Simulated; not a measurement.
# Br2Ce2O2, LDA +U: a self-consistent calculation at fixed positions

Program: an electronic-structure code (development build), plane waves with its own PAW datasets. The cell is a known structure type with other elements put in, then strained and with its atoms displaced. It was generated, and needn't be a real material.

## Input

Lengths are in Å, energies in eV and positions fractional. Keys for the starting density, mixing and convergence are left out.

```yaml
crystal:
  lattice:
    - [3.950726, 0.002466, 0.013727]
    - [0.002466, 3.888541, -0.009397]
    - [0.030137, -0.02063, 8.648007]
  atoms:
    - { symbol: Br, position: [0.976886, 0.483448, 0.674903] }
    - { symbol: Br, position: [0.484178, 0.978841, 0.343054] }
    - { symbol: Ce, position: [0.054257, 0.49779, 0.142108], spin: 1.0 }
    - { symbol: Ce, position: [0.512535, 0.007863, 0.847], spin: -1.0 }
    - { symbol: O, position: [0.005274, 0.014538, 0.012649] }
    - { symbol: O, position: [0.491224, 0.501268, 0.999948] }
kpoints:
  mp_grid: { grid: [5, 5, 2], shift: [0.0, 0.0, 0.5] }
magnetization:
  spin_polarized: true
scf:
  occupations: { method: fermi_dirac }
hamiltonian:
  pseudopotentials: { kind: paw }
  xc: lda
  hubbard:
    projectors: all-electron-ortho-atomic
    sites: [{ species: Ce, l: f, u_eff: 5.29 }]
    double_counting: amf
basis:
  ecutwfc: 420
```

## Result

- Free energy: -19308.6194 eV per cell, -3218.1032 eV per atom (its zero depends on the PAW datasets)
- Energy extrapolated to zero smearing: -19308.6194 eV per cell
- Valence electrons: 50
- k-points at the start of the run: 25
- Spin: collinear
- Total spin moment of the cell: about 0.0 μB

Electrons near each atom are the smooth valence density's integral over a sphere (radii in Å: Br 1.40, Ce 1.40, O 0.95). The spheres may overlap, only waves up to 11 Å⁻¹ are summed, and the values aren't ionic charges. The spin moments are the program's own, from other spheres that don't overlap.

| Atom | Electrons | Spin moment, μB |
|---|---|---|
| Br 1 | 6.11 | 0.00 |
| Br 2 | 6.08 | 0.00 |
| Ce 3 | 9.58 | 0.87 |
| Ce 4 | 9.37 | -0.90 |
| O 5 | 5.71 | 0.00 |
| O 6 | 5.73 | 0.00 |

Long-wave Fourier components of the smooth valence density, as its integral over the cell times exp(-iG·r), in electrons:

| h k l | d, Å | Re | Im |
|---|---|---|---|
| 0 0 1 | 8.648 | 17.9 | 0.24 |
| 0 0 2 | 4.324 | 2.15 | -0.57 |
| 1 0 0 | 3.951 | -0.34 | -1.98 |
| 0 1 0 | 3.889 | -0.06 | -0.72 |
| 1 0 1 | 3.603 | -2.28 | -4.62 |
| 1 0 -1 | 3.584 | 3.33 | 1.64 |
| 0 1 -1 | 3.553 | -1.68 | -3.30 |
| 0 1 1 | 3.540 | 0.17 | 1.81 |
| 1 0 2 | 2.927 | -1.19 | -14.1 |
| 1 0 -2 | 2.906 | 1.28 | 13.3 |
| 0 1 -2 | 2.898 | 0.36 | -12.6 |
| 0 1 2 | 2.884 | -0.59 | 12.0 |
| 0 0 3 | 2.883 | 5.70 | -2.80 |
| 1 1 0 | 2.773 | -4.03 | 0.33 |

This state isn't known to be the ground state. An open f shell has many self-consistent states, and a run often ends in a higher one.
